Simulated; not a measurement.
# Cl8Na4Mn2, RPBE: a self-consistent calculation at fixed positions

Program: an electronic-structure code (development build), plane waves with its own PAW datasets. The cell is strained, with displaced atoms. It was generated, and needn't be a real material.

## Input

Lengths are in Å, energies in eV and positions fractional. Keys for the starting density, mixing and convergence are left out.

```yaml
crystal:
  lattice:
    - [6.96367, -0.361067, 0.033069]
    - [-0.61793, 11.921558, 0.058493]
    - [0.018419, 0.019038, 3.94423]
  atoms:
    - { symbol: Cl, position: [0.100244, 0.195353, 0.03118] }
    - { symbol: Cl, position: [0.890404, 0.804477, 0.023922] }
    - { symbol: Cl, position: [0.61809, 0.299374, 0.976451] }
    - { symbol: Cl, position: [0.370771, 0.681199, 0.928236] }
    - { symbol: Na, position: [0.452696, 0.180494, 0.498009] }
    - { symbol: Na, position: [0.569632, 0.829038, 0.523716] }
    - { symbol: Na, position: [0.894692, 0.306776, 0.489251] }
    - { symbol: Na, position: [0.061282, 0.667479, 0.503637] }
    - { symbol: Mn, position: [0.97515, 0.989496, 0.981668] }
    - { symbol: Mn, position: [0.479625, 0.504331, 0.994918] }
    - { symbol: Cl, position: [0.230613, 0.969923, 0.473199] }
    - { symbol: Cl, position: [0.740862, 0.05822, 0.522966] }
    - { symbol: Cl, position: [0.763085, 0.541773, 0.523732] }
    - { symbol: Cl, position: [0.225586, 0.460913, 0.486095] }
kpoints:
  mp_grid: { grid: [3, 2, 5], shift: [0.5, 0.0, 0.5] }
magnetization:
  spin_polarized: false
scf:
  occupations: { method: fermi_dirac }
  lower_state_search: "off"
hamiltonian:
  pseudopotentials: { kind: paw }
  xc: rpbe
basis:
  ecutwfc: 420
```

## Result

- Free energy: -22443.2573 eV per cell, -1603.0898 eV per atom (its zero depends on the PAW datasets)
- Energy extrapolated to zero smearing: -22442.9882 eV per cell
- Valence electrons: 122
- k-points at the start of the run: 16
- Spin: not polarised

Electrons near each atom are the smooth valence density's integral over a sphere (radii in Å: Cl 1.28, Na 1.40, Mn 1.40). The spheres may overlap, only waves up to 11 Å⁻¹ are summed, and the values aren't ionic charges.

| Atom | Electrons |
|---|---|
| Cl 1 | 6.24 |
| Cl 2 | 6.31 |
| Cl 3 | 6.27 |
| Cl 4 | 6.29 |
| Na 5 | 8.30 |
| Na 6 | 8.19 |
| Na 7 | 8.25 |
| Na 8 | 8.31 |
| Mn 9 | 14.04 |
| Mn 10 | 13.88 |
| Cl 11 | 6.19 |
| Cl 12 | 6.22 |
| Cl 13 | 6.22 |
| Cl 14 | 6.20 |

Long-wave Fourier components of the smooth valence density, as its integral over the cell times exp(-iG·r), in electrons:

| h k l | d, Å | Re | Im |
|---|---|---|---|
| 0 1 0 | 11.873 | -0.05 | -0.88 |
| 1 0 0 | 6.935 | 1.63 | 3.48 |
| 1 -1 0 | 6.278 | 16.1 | 2.54 |
| 0 2 0 | 5.936 | 9.18 | -3.16 |
| 1 1 0 | 5.736 | 22.0 | 6.47 |
| 1 -2 0 | 4.760 | 9.57 | -4.71 |
| 1 2 0 | 4.296 | -8.04 | -2.66 |
| 0 3 0 | 3.958 | -1.25 | 8.15 |
| 0 0 1 | 3.944 | -6.04 | 3.77 |
| 0 1 1 | 3.755 | -3.35 | 1.47 |
| 0 1 -1 | 3.731 | 2.62 | 2.40 |
| 1 -3 0 | 3.602 | 35.8 | -0.97 |
| 2 0 0 | 3.468 | 24.1 | 4.77 |
| 1 0 1 | 3.443 | -1.28 | -5.20 |

This state isn't known to be the ground state.
